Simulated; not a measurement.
# Eu4Ga4, r2SCAN: a self-consistent calculation at fixed positions

Program: an electronic-structure code (development build), plane waves with its own PAW datasets. The cell matches entry 8103654 of the Crystallography Open Database, at 0.975 times its volume per atom.

## Input

Lengths are in Å, energies in eV and positions fractional. Keys for the starting density, mixing and convergence are left out.

```yaml
crystal:
  lattice:
    - [5.82948167, 0.0, 0.0]
    - [0.59709046, 6.21242447, 0.0]
    - [1.24317316, 2.32366035, 5.93302985]
  atoms:
    - { symbol: Eu, position: [0.236, 0.1484, 0.0772] }
    - { symbol: Eu, position: [0.764, 0.8516, 0.9228] }
    - { symbol: Eu, position: [0.6738, 0.3014, 0.3494] }
    - { symbol: Eu, position: [0.3262, 0.6986, 0.6506] }
    - { symbol: Ga, position: [0.1354, 0.244, 0.5683] }
    - { symbol: Ga, position: [0.8646, 0.756, 0.4317] }
    - { symbol: Ga, position: [0.2098, 0.6086, 0.1951] }
    - { symbol: Ga, position: [0.7902, 0.3914, 0.8049] }
kpoints:
  mp_grid: { grid: [3, 3, 3], shift: [0.0, 0.0, 0.0] }
magnetization:
  spin_polarized: true
scf:
  occupations: { method: gaussian, width: 0.0214 }
hamiltonian:
  pseudopotentials: { kind: paw }
  xc: r2scan
basis:
  ecutwfc: 500
```

## Result

- Free energy: -50286.2296 eV per cell, -6285.7787 eV per atom (its zero depends on the PAW datasets)
- Energy extrapolated to zero smearing: -50286.2287 eV per cell
- Valence electrons: 120
- k-points at the start of the run: 14
- Spin: collinear
- Total spin moment of the cell: about 28.4 μB

Electrons near each atom are the smooth valence density's integral over a sphere (radii in Å: Eu 1.40, Ga 1.40). The spheres may overlap, only waves up to 11 Å⁻¹ are summed, and the values aren't ionic charges. The spin moments are the program's own, from other spheres that don't overlap.

| Atom | Electrons | Spin moment, μB |
|---|---|---|
| Eu 1 | 14.80 | 6.85 |
| Eu 2 | 14.80 | 6.85 |
| Eu 3 | 14.81 | 6.84 |
| Eu 4 | 14.81 | 6.84 |
| Ga 5 | 12.04 | -0.01 |
| Ga 6 | 12.04 | -0.01 |
| Ga 7 | 12.07 | -0.04 |
| Ga 8 | 12.07 | -0.04 |

Long-wave Fourier components of the smooth valence density, as its integral over the cell times exp(-iG·r), in electrons:

| h k l | d, Å | Re | Im |
|---|---|---|---|
| 0 0 1 | 5.933 | -4.80 | 0.00 |
| 0 1 0 | 5.785 | -9.38 | 0.00 |
| 1 0 0 | 5.720 | 10.6 | 0.00 |
| 0 1 1 | 5.196 | 4.47 | 0.00 |
| 1 0 1 | 4.516 | -8.90 | 0.00 |
| 1 1 1 | 4.223 | 6.38 | 0.00 |
| 1 1 0 | 4.122 | -0.56 | 0.00 |
| 1 -1 0 | 4.015 | 3.20 | 0.00 |
| 1 0 -1 | 3.809 | 3.89 | 0.00 |
| 1 -1 -1 | 3.555 | 18.4 | 0.00 |
| 0 1 -1 | 3.546 | 14.9 | 0.00 |
| 0 1 2 | 3.146 | 18.6 | 0.00 |
| 1 -1 1 | 3.135 | -6.01 | 0.00 |
| 0 2 1 | 3.079 | 6.75 | 0.00 |

This state isn't known to be the ground state.
